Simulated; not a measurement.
# CaMgC2O6, PBE: a self-consistent calculation at fixed positions

Program: an electronic-structure code (development build), plane waves with its own PAW datasets. The cell is strained, with displaced atoms. It was generated, and needn't be a real material.

## Input

Lengths are in Å, energies in eV and positions fractional. Keys for the starting density, mixing and convergence are left out.

```yaml
crystal:
  lattice:
    - [2.41879, 4.156791, -0.003805]
    - [-2.363025, 4.124595, -0.098463]
    - [0.086557, -2.826048, 5.406621]
  atoms:
    - { symbol: Ca, position: [0.016982, 0.982991, 0.996071] }
    - { symbol: Mg, position: [0.501204, 0.480059, 0.508997] }
    - { symbol: C, position: [0.220725, 0.260593, 0.716442] }
    - { symbol: C, position: [0.777842, 0.738186, 0.288583] }
    - { symbol: O, position: [0.485938, 0.997946, 0.732218] }
    - { symbol: O, position: [0.287765, 0.476787, 0.732803] }
    - { symbol: O, position: [0.974989, 0.25884, 0.756162] }
    - { symbol: O, position: [0.544596, 0.042548, 0.282324] }
    - { symbol: O, position: [0.679759, 0.478873, 0.232735] }
    - { symbol: O, position: [0.019628, 0.745754, 0.238758] }
kpoints:
  mp_grid: { grid: [5, 5, 4], shift: [0.0, 0.5, 0.5] }
magnetization:
  spin_polarized: false
scf:
  occupations: { method: gaussian, width: 0.0156 }
  lower_state_search: "off"
hamiltonian:
  pseudopotentials: { kind: paw }
  xc: pbe
basis:
  ecutwfc: 420
```

## Result

- Free energy: -7650.5277 eV per cell, -765.0528 eV per atom (its zero depends on the PAW datasets)
- Energy extrapolated to zero smearing: -7650.5277 eV per cell
- Valence electrons: 64
- k-points at the start of the run: 50
- Spin: not polarised

Electrons near each atom are the smooth valence density's integral over a sphere (radii in Å: Ca 1.40, Mg 1.40, C 1.06, O 0.95). The spheres may overlap, only waves up to 11 Å⁻¹ are summed, and the values aren't ionic charges.

| Atom | Electrons |
|---|---|
| Ca 1 | 8.63 |
| Mg 2 | 9.52 |
| C 3 | 6.49 |
| C 4 | 5.28 |
| O 5 | 6.03 |
| O 6 | 6.20 |
| O 7 | 5.97 |
| O 8 | 5.97 |
| O 9 | 5.81 |
| O 10 | 5.91 |

Long-wave Fourier components of the smooth valence density, as the integral over the cell of the density times exp(-iG·r), in electrons:

| h k l | d, Å | Re | Im |
|---|---|---|---|
| 0 0 1 | 5.368 | -3.17 | 0.80 |
| 1 0 0 | 4.053 | -3.47 | 0.14 |
| 1 1 -1 | 4.034 | -2.54 | 0.23 |
| 0 1 0 | 3.942 | -1.75 | -3.00 |
| 0 1 -1 | 3.734 | -0.80 | 2.15 |
| 1 0 -1 | 3.666 | 1.66 | -0.50 |
| 1 1 0 | 3.645 | 4.28 | 3.73 |
| 1 0 1 | 2.927 | 26.5 | 0.34 |
| 1 1 -2 | 2.923 | 20.0 | 0.28 |
| 0 1 1 | 2.813 | 21.8 | 1.60 |
| 0 0 2 | 2.684 | -15.7 | -1.73 |
| 0 1 -2 | 2.595 | -0.34 | -1.55 |
| 1 0 -2 | 2.521 | 1.90 | -1.50 |
| 1 1 1 | 2.512 | 3.66 | -3.72 |

This state isn't known to be the ground state.
